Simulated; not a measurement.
# F6IrRb2, r2SCAN: a self-consistent calculation at fixed positions

Program: an electronic-structure code (development build), plane waves with its own PAW datasets. The cell is a known structure type with other elements put in, at an estimated volume. It was generated, and needn't be a real material.

## Input

Lengths are in Å, energies in eV and positions fractional. Keys for the starting density, mixing and convergence are left out.

```yaml
crystal:
  lattice:
    - [0.0, 4.270618, 4.270618]
    - [4.270618, 0.0, 4.270618]
    - [4.270618, 4.270618, 0.0]
  atoms:
    - { symbol: F, position: [0.798, 0.202, 0.202] }
    - { symbol: F, position: [0.202, 0.798, 0.202] }
    - { symbol: F, position: [0.202, 0.798, 0.798] }
    - { symbol: F, position: [0.798, 0.202, 0.798] }
    - { symbol: F, position: [0.202, 0.202, 0.798] }
    - { symbol: F, position: [0.798, 0.798, 0.202] }
    - { symbol: Ir, position: [0.0, 0.0, 0.0] }
    - { symbol: Rb, position: [0.25, 0.25, 0.25] }
    - { symbol: Rb, position: [0.75, 0.75, 0.75] }
kpoints:
  mp_grid: { grid: [4, 4, 4], shift: [0.0, 0.0, 0.0] }
magnetization:
  spin_polarized: false
scf:
  occupations: { method: cold, width: 0.0796 }
  lower_state_search: "off"
hamiltonian:
  pseudopotentials: { kind: paw }
  xc: r2scan
basis:
  ecutwfc: 500
```

## Result

- Free energy: -23361.7845 eV per cell, -2595.7538 eV per atom (its zero depends on the PAW datasets)
- Energy extrapolated to zero smearing: -23361.7855 eV per cell
- Valence electrons: 77
- k-points at the start of the run: 8
- Spin: not polarised

Electrons near each atom are the smooth valence density's integral over a sphere (radii in Å: F 0.96, Ir 1.40, Rb 1.40). The spheres may overlap, only waves up to 11 Å⁻¹ are summed, and the values aren't ionic charges.

| Atom | Electrons |
|---|---|
| F 1 | 6.95 |
| F 2 | 6.95 |
| F 3 | 6.95 |
| F 4 | 6.95 |
| F 5 | 6.95 |
| F 6 | 6.95 |
| Ir 7 | 19.81 |
| Rb 8 | 7.46 |
| Rb 9 | 7.46 |

Long-wave Fourier components of the smooth valence density, as the integral over the cell of the density times exp(-iG·r), in electrons:

| h k l | d, Å | Re | Im |
|---|---|---|---|
| 0 0 1 | 4.931 | 24.9 | 0.00 |
| 0 1 0 | 4.931 | 24.9 | 0.00 |
| 1 0 0 | 4.931 | 24.9 | 0.00 |
| 1 1 1 | 4.931 | 24.9 | 0.00 |
| 0 1 1 | 4.271 | 15.6 | 0.00 |
| 1 0 1 | 4.271 | 15.6 | 0.00 |
| 1 1 0 | 4.271 | 15.6 | 0.00 |
| 0 1 -1 | 3.020 | 11.1 | 0.00 |
| 1 0 -1 | 3.020 | 11.1 | 0.00 |
| 1 1 2 | 3.020 | 11.1 | 0.00 |
| 1 2 1 | 3.020 | 11.1 | 0.00 |
| 1 -1 0 | 3.020 | 11.1 | 0.00 |
| 2 1 1 | 3.020 | 11.1 | 0.00 |
| 0 1 2 | 2.575 | 6.44 | 0.00 |

This state isn't known to be the ground state.
